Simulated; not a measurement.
# I2Ba2H2, PBE: a self-consistent calculation at fixed positions

Program: an electronic-structure code (development build), plane waves with its own PAW datasets. The cell is strained, with displaced atoms. It was generated, and needn't be a real material.

## Input

Lengths are in Å, energies in eV and positions fractional. Keys for the starting density, mixing and convergence are left out.

```yaml
crystal:
  lattice:
    - [4.611671, -0.000546, 0.002254]
    - [-0.000546, 4.584795, -0.033434]
    - [0.003704, -0.054958, 7.534464]
  atoms:
    - { symbol: I, position: [0.255987, 0.198078, 0.615338] }
    - { symbol: I, position: [0.726673, 0.6978, 0.327427] }
    - { symbol: Ba, position: [0.27419, 0.195393, 0.227285] }
    - { symbol: Ba, position: [0.726751, 0.763976, 0.823038] }
    - { symbol: H, position: [0.7227, 0.279559, 0.993658] }
    - { symbol: H, position: [0.272715, 0.773319, 0.01686] }
kpoints:
  mp_grid: { grid: [4, 4, 3], shift: [0.5, 0.5, 0.0] }
magnetization:
  spin_polarized: false
scf:
  occupations: { method: fermi_dirac }
  lower_state_search: "off"
hamiltonian:
  pseudopotentials: { kind: paw }
  xc: pbe
basis:
  ecutwfc: 420
```

## Result

- Free energy: -26962.7109 eV per cell, -4493.7851 eV per atom (its zero depends on the PAW datasets)
- Energy extrapolated to zero smearing: -26962.7109 eV per cell
- Valence electrons: 56
- k-points at the start of the run: 24
- Spin: not polarised

Electrons near each atom are the smooth valence density's integral over a sphere (radii in Å: I 1.40, Ba 1.40, H 0.66). The spheres may overlap, only waves up to 11 Å⁻¹ are summed, and the values aren't ionic charges.

| Atom | Electrons |
|---|---|
| I 1 | 15.24 |
| I 2 | 15.22 |
| Ba 3 | 7.45 |
| Ba 4 | 7.35 |
| H 5 | 0.63 |
| H 6 | 0.64 |

Long-wave Fourier components of the smooth valence density, as its integral over the cell times exp(-iG·r), in electrons:

| h k l | d, Å | Re | Im |
|---|---|---|---|
| 0 0 1 | 7.534 | -12.0 | -4.28 |
| 1 0 0 | 4.612 | -4.58 | -0.19 |
| 0 1 0 | 4.584 | 2.50 | 0.27 |
| 0 1 -1 | 3.942 | -9.63 | 0.02 |
| 1 0 1 | 3.935 | 9.76 | 6.45 |
| 1 0 -1 | 3.932 | -8.87 | 3.64 |
| 0 1 1 | 3.891 | 8.21 | 9.64 |
| 0 0 2 | 3.767 | -11.0 | 0.38 |
| 1 -1 0 | 3.252 | 26.4 | -7.11 |
| 1 1 0 | 3.251 | -26.2 | -9.28 |
| 1 -1 1 | 2.998 | -13.0 | 0.87 |
| 1 1 -1 | 2.995 | 13.8 | 2.14 |
| 1 1 1 | 2.974 | 8.42 | 5.63 |
| 1 -1 -1 | 2.974 | -9.92 | 5.85 |

This state isn't known to be the ground state.
